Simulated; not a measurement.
# Pd2Mn2As, HSE06 with spin-orbit coupling: a self-consistent calculation at fixed positions

Program: an electronic-structure code (development build), plane waves with its own PAW datasets. The cell is a known structure type with other elements put in, at an estimated volume. It was generated, and needn't be a real material.

## Input

Lengths are in Å, energies in eV and positions fractional. Keys for the starting density, mixing and convergence are left out.

```yaml
crystal:
  lattice:
    - [0.0, 3.997017, 0.0]
    - [3.997017, 0.0, 0.0]
    - [1.998509, 1.998509, -4.814211]
  atoms:
    - { symbol: Pd, position: [0.75, 0.25, 0.5], spin: 1, spin_axis: [0.35799, 0.35799, -0.86237] }
    - { symbol: Pd, position: [0.25, 0.75, 0.5], spin: 1, spin_axis: [0.35799, 0.35799, -0.86237] }
    - { symbol: Mn, position: [0.375, 0.375, 0.25], spin: 4.5, spin_axis: [0.35799, 0.35799, -0.86237] }
    - { symbol: Mn, position: [0.625, 0.625, 0.75], spin: 4.5, spin_axis: [0.35799, 0.35799, -0.86237] }
    - { symbol: As, position: [0.0, 0.0, 0.0] }
kpoints:
  mp_grid: { grid: [5, 5, 4], shift: [0, 0, 0] }
magnetization:
  noncollinear: true
  spin_orbit: true
scf:
  occupations: { method: fermi_dirac, width: 0.0173 }
hamiltonian:
  pseudopotentials: { kind: paw_fr }
  xc: hse06
basis:
  ecutwfc: 420
```

## Result

- Free energy: -26598.9085 eV per cell, -5319.7817 eV per atom (its zero depends on the PAW datasets)
- Energy extrapolated to zero smearing: -26598.9079 eV per cell
- Valence electrons: 81
- k-points at the start of the run: 33
- Spin: spinor wavefunctions
- Total spin moment of the cell: about (6.3, 6.3, -0.4) μB

Electrons near each atom are the smooth valence density's integral over a sphere (radii in Å: Pd 1.40, Mn 1.40, As 1.40). The spheres may overlap, only waves up to 11 Å⁻¹ are summed, and the values aren't ionic charges. The spin moments are the program's own, under a smooth weight round each atom that overlaps its neighbours', so an atom can show some of a neighbour's spin and they needn't add up to the total.

| Atom | Electrons | Spin moment (x, y, z), μB |
|---|---|---|
| Pd 1 | 17.82 | 0.30, 0.30, -0.02 |
| Pd 2 | 17.82 | 0.30, 0.30, -0.02 |
| Mn 3 | 14.78 | 2.80, 2.80, -0.16 |
| Mn 4 | 14.78 | 2.80, 2.80, -0.16 |
| As 5 | 13.76 | -0.09, -0.09, 0.01 |

Long-wave Fourier components of the smooth valence density, as its integral over the cell times exp(-iG·r), in electrons:

| h k l | d, Å | Re | Im |
|---|---|---|---|
| 0 0 1 | 4.814 | -17.6 | 0.00 |
| 0 1 1 | 3.692 | -4.98 | 0.00 |
| 1 0 1 | 3.692 | -4.98 | 0.00 |
| 0 1 0 | 3.692 | -4.98 | 0.00 |
| 1 0 0 | 3.692 | -4.98 | 0.00 |
| 1 -1 0 | 2.826 | 7.21 | 0.00 |
| 1 1 1 | 2.826 | 7.21 | 0.00 |
| 0 1 2 | 2.503 | 21.8 | 0.00 |
| 1 0 2 | 2.503 | 21.8 | 0.00 |
| 0 1 -1 | 2.503 | 21.8 | 0.00 |
| 1 0 -1 | 2.503 | 21.8 | 0.00 |
| 1 1 2 | 2.437 | 27.7 | 0.00 |
| 1 -1 1 | 2.437 | 27.7 | 0.00 |
| 1 -1 -1 | 2.437 | 27.7 | 0.00 |

A later search on this cell and these settings reached a state 61 meV per atom lower, so the state above isn't the ground state.
